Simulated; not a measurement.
# Au4P6, r2SCAN: a self-consistent calculation at fixed positions

Program: an electronic-structure code (development build), plane waves with its own PAW datasets. The cell matches entry 2105391 of the Crystallography Open Database, at 1.046 times its volume per atom.

## Input

Lengths are in Å, energies in eV and positions fractional. Keys for the starting density, mixing and convergence are left out.

```yaml
crystal:
  lattice:
    - [5.95069, 0.0, 0.0]
    - [2.975345, -7.327478, 0.0]
    - [1.496624, 0.0, -4.501636]
  atoms:
    - { symbol: Au, position: [0.1086, 0.7828, 0.0] }
    - { symbol: Au, position: [0.8914, 0.2172, 0.0] }
    - { symbol: Au, position: [0.5, 0.5, 0.5] }
    - { symbol: Au, position: [0.0, 0.5, 0.5] }
    - { symbol: P, position: [0.6848, 0.0, 0.526] }
    - { symbol: P, position: [0.3152, 0.0, 0.474] }
    - { symbol: P, position: [0.5526, 0.2422, 0.8188] }
    - { symbol: P, position: [0.2052, 0.2422, 0.1812] }
    - { symbol: P, position: [0.4474, 0.7578, 0.1812] }
    - { symbol: P, position: [0.7948, 0.7578, 0.8188] }
kpoints:
  mp_grid: { grid: [4, 3, 4], shift: [0.5, 0.0, 0.5] }
magnetization:
  spin_polarized: false
scf:
  occupations: { method: fermi_dirac }
  lower_state_search: "off"
hamiltonian:
  pseudopotentials: { kind: paw }
  xc: r2scan
basis:
  ecutwfc: 500
```

## Result

- Free energy: -57210.6217 eV per cell, -5721.0622 eV per atom (its zero depends on the PAW datasets)
- Energy extrapolated to zero smearing: -57210.6170 eV per cell
- Valence electrons: 106
- k-points at the start of the run: 24
- Spin: not polarised

Electrons near each atom are the smooth valence density's integral over a sphere (radii in Å: Au 1.40, P 1.39). The spheres may overlap, only waves up to 11 Å⁻¹ are summed, and the values aren't ionic charges.

| Atom | Electrons |
|---|---|
| Au 1 | 17.94 |
| Au 2 | 17.94 |
| Au 3 | 17.94 |
| Au 4 | 17.94 |
| P 5 | 4.67 |
| P 6 | 4.67 |
| P 7 | 4.90 |
| P 8 | 4.90 |
| P 9 | 4.90 |
| P 10 | 4.90 |

Long-wave Fourier components of the smooth valence density, as its integral over the cell times exp(-iG·r), in electrons:

| h k l | d, Å | Re | Im |
|---|---|---|---|
| 0 1 0 | 7.327 | -18.6 | 0.00 |
| 1 0 0 | 5.269 | 17.5 | 0.00 |
| 1 1 0 | 5.269 | 17.5 | 0.00 |
| 0 0 1 | 4.502 | -0.89 | 0.00 |
| 1 0 1 | 4.064 | 15.7 | 0.00 |
| 1 1 1 | 4.064 | 15.7 | 0.00 |
| 0 1 1 | 3.836 | 28.8 | 0.00 |
| 0 1 -1 | 3.836 | 28.8 | 0.00 |
| 1 2 0 | 3.694 | -11.5 | 0.00 |
| 1 -1 0 | 3.694 | -11.5 | 0.00 |
| 0 2 0 | 3.664 | -2.46 | 0.00 |
| 1 2 1 | 3.198 | -5.33 | 0.00 |
| 1 -1 1 | 3.198 | -5.33 | 0.00 |
| 1 0 -1 | 3.013 | 23.2 | 0.00 |

This state isn't known to be the ground state.
